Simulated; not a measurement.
# Al2Si2Na2, r2SCAN: a self-consistent calculation at fixed positions

Program: an electronic-structure code (development build), plane waves with its own PAW datasets. The cell is strained, with displaced atoms. It was generated, and needn't be a real material.

## Input

Lengths are in Å, energies in eV and positions fractional. Keys for the starting density, mixing and convergence are left out.

```yaml
crystal:
  lattice:
    - [4.123878, -0.040228, 0.021262]
    - [-0.040228, 4.174412, -0.03217]
    - [0.037942, -0.057408, 7.523421]
  atoms:
    - { symbol: Al, position: [0.752976, 0.250812, 0.994893] }
    - { symbol: Al, position: [0.263311, 0.739339, 0.998623] }
    - { symbol: Si, position: [0.263808, 0.237569, 0.220396] }
    - { symbol: Si, position: [0.745777, 0.723485, 0.785531] }
    - { symbol: Na, position: [0.250091, 0.260274, 0.634691] }
    - { symbol: Na, position: [0.749881, 0.764081, 0.37795] }
kpoints:
  mp_grid: { grid: [5, 4, 3], shift: [0.0, 0.0, 0.5] }
magnetization:
  spin_polarized: false
scf:
  occupations: { method: gaussian, width: 0.0488 }
  lower_state_search: "off"
hamiltonian:
  pseudopotentials: { kind: paw }
  xc: r2scan
basis:
  ecutwfc: 500
```

## Result

- Free energy: -5336.7416 eV per cell, -889.4569 eV per atom (its zero depends on the PAW datasets)
- Energy extrapolated to zero smearing: -5336.7408 eV per cell
- Valence electrons: 32
- k-points at the start of the run: 31
- Spin: not polarised

Electrons near each atom are the smooth valence density's integral over a sphere (radii in Å: Al 1.40, Si 1.40, Na 1.40). The spheres may overlap, only waves up to 11 Å⁻¹ are summed, and the values aren't ionic charges.

| Atom | Electrons |
|---|---|
| Al 1 | 2.05 |
| Al 2 | 2.05 |
| Si 3 | 3.23 |
| Si 4 | 3.31 |
| Na 5 | 8.25 |
| Na 6 | 8.24 |

Long-wave Fourier components of the smooth valence density, as the integral over the cell of the density times exp(-iG·r), in electrons:

| h k l | d, Å | Re | Im |
|---|---|---|---|
| 0 0 1 | 7.522 | -5.56 | 0.52 |
| 0 1 0 | 4.173 | -0.13 | -0.03 |
| 1 0 0 | 4.123 | -0.35 | 0.02 |
| 0 0 2 | 3.761 | -2.07 | 0.25 |
| 0 1 -1 | 3.673 | -7.05 | 0.89 |
| 1 0 1 | 3.631 | 6.68 | -0.24 |
| 0 1 1 | 3.626 | 6.59 | -1.56 |
| 1 0 -1 | 3.600 | -6.93 | -0.45 |
| 1 -1 0 | 2.962 | 14.4 | 0.75 |
| 1 1 0 | 2.905 | -14.2 | 0.79 |
| 0 1 -2 | 2.815 | 13.7 | 0.16 |
| 1 0 2 | 2.793 | -13.5 | 1.05 |
| 0 1 2 | 2.773 | -13.4 | 1.92 |
| 1 -1 1 | 2.773 | -9.14 | -0.32 |

This state isn't known to be the ground state.
